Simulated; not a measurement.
# SnMn3N, a composed functional: a self-consistent calculation at fixed positions

Program: an electronic-structure code (development build), plane waves with its own PAW datasets. The cell is strained, with displaced atoms. It was generated, and needn't be a real material.

## Input

Lengths are in Å, energies in eV and positions fractional. Keys for the starting density, mixing and convergence are left out.

```yaml
crystal:
  lattice:
    - [3.917894, 0.004603, 0.057534]
    - [0.004603, 3.995647, -0.019361]
    - [0.057534, -0.019361, 4.071842]
  atoms:
    - { symbol: Sn, position: [0.974885, 0.018688, 0.014262] }
    - { symbol: Mn, position: [0.03733, 0.463327, 0.512286] }
    - { symbol: Mn, position: [0.446728, 0.987266, 0.504493] }
    - { symbol: Mn, position: [0.527845, 0.599953, 0.945105] }
    - { symbol: "N", position: [0.521501, 0.547161, 0.503065] }
kpoints:
  mp_grid: { grid: [5, 5, 5], shift: [0.5, 0.0, 0.0] }
magnetization:
  spin_polarized: false
scf:
  occupations: { method: fermi_dirac, width: 0.0409 }
  lower_state_search: "off"
hamiltonian:
  pseudopotentials: { kind: paw }
  xc: { exchange: r2scan, correlation: pbe }
basis:
  ecutwfc: 500
```

## Result

- Free energy: -18131.2252 eV per cell, -3626.2450 eV per atom (its zero depends on the PAW datasets)
- Energy extrapolated to zero smearing: -18131.2095 eV per cell
- Valence electrons: 64
- k-points at the start of the run: 63
- Spin: not polarised

Electrons near each atom are the smooth valence density's integral over a sphere (radii in Å: Sn 1.40, Mn 1.40, N 1.02). The spheres may overlap, only waves up to 11 Å⁻¹ are summed, and the values aren't ionic charges.

| Atom | Electrons |
|---|---|
| Sn 1 | 12.49 |
| Mn 2 | 14.99 |
| Mn 3 | 15.19 |
| Mn 4 | 15.16 |
| N 5 | 5.20 |

Long-wave Fourier components of the smooth valence density, as its integral over the cell times exp(-iG·r), in electrons:

| h k l | d, Å | Re | Im |
|---|---|---|---|
| 0 0 1 | 4.070 | -6.66 | 4.61 |
| 0 1 0 | 3.995 | -3.24 | 5.31 |
| 1 0 0 | 3.917 | -5.48 | -2.58 |
| 0 1 -1 | 2.865 | 4.84 | 9.35 |
| 1 0 1 | 2.864 | 0.97 | 4.52 |
| 0 1 1 | 2.838 | 0.83 | 1.24 |
| 1 1 0 | 2.800 | -1.74 | -12.3 |
| 1 -1 0 | 2.793 | 0.86 | 9.00 |
| 1 0 -1 | 2.783 | 1.33 | 11.7 |
| 1 -1 1 | 2.333 | 25.5 | 4.49 |
| 1 1 1 | 2.322 | 28.1 | -0.38 |
| 1 1 -1 | 2.292 | 23.4 | -1.62 |
| 1 -1 -1 | 2.274 | 27.6 | 1.77 |
| 0 0 2 | 2.035 | 28.4 | 2.34 |

This state isn't known to be the ground state.
